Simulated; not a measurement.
# BiS, r2SCAN: a self-consistent calculation at fixed positions

Program: an electronic-structure code (development build), plane waves with its own PAW datasets. The cell is a known structure type with other elements put in, at an estimated volume. It was generated, and needn't be a real material.

## Input

Lengths are in Å, energies in eV and positions fractional. Keys for the starting density, mixing and convergence are left out.

```yaml
crystal:
  lattice:
    - [0.0, 2.942664, 2.942664]
    - [2.942664, 0.0, 2.942664]
    - [2.942664, 2.942664, 0.0]
  atoms:
    - { symbol: Bi, position: [0.0, 0.0, 0.0] }
    - { symbol: S, position: [0.25, 0.25, 0.25] }
kpoints:
  mp_grid: { grid: [5, 5, 5], shift: [0.0, 0.0, 0.0] }
magnetization:
  spin_polarized: false
scf:
  occupations: { method: fermi_dirac }
  lower_state_search: "off"
hamiltonian:
  pseudopotentials: { kind: paw }
  xc: r2scan
basis:
  ecutwfc: 500
```

## Result

- Free energy: -13315.4904 eV per cell, -6657.7452 eV per atom (its zero depends on the PAW datasets)
- Energy extrapolated to zero smearing: -13315.4723 eV per cell
- Valence electrons: 21
- k-points at the start of the run: 10
- Spin: not polarised

Electrons near each atom are the smooth valence density's integral over a sphere (radii in Å: Bi 1.40, S 1.32). The spheres may overlap, only waves up to 11 Å⁻¹ are summed, and the values aren't ionic charges.

| Atom | Electrons |
|---|---|
| Bi 1 | 12.92 |
| S 2 | 5.56 |

Long-wave Fourier components of the smooth valence density, as its integral over the cell times exp(-iG·r), in electrons:

| h k l | d, Å | Re | Im |
|---|---|---|---|
| 0 0 1 | 3.398 | 8.87 | -3.18 |
| 0 1 0 | 3.398 | 8.87 | -3.18 |
| 1 0 0 | 3.398 | 8.87 | -3.18 |
| 1 1 1 | 3.398 | 8.87 | 3.18 |
| 0 1 1 | 2.943 | 5.15 | 0.00 |
| 1 0 1 | 2.943 | 5.15 | 0.00 |
| 1 1 0 | 2.943 | 5.15 | 0.00 |
| 0 1 -1 | 2.081 | 5.75 | 0.00 |
| 1 0 -1 | 2.081 | 5.75 | 0.00 |
| 1 1 2 | 2.081 | 5.75 | 0.00 |
| 1 2 1 | 2.081 | 5.75 | 0.00 |
| 1 -1 0 | 2.081 | 5.75 | 0.00 |
| 2 1 1 | 2.081 | 5.75 | 0.00 |
| 0 1 2 | 1.774 | 3.43 | 0.37 |

This state isn't known to be the ground state.
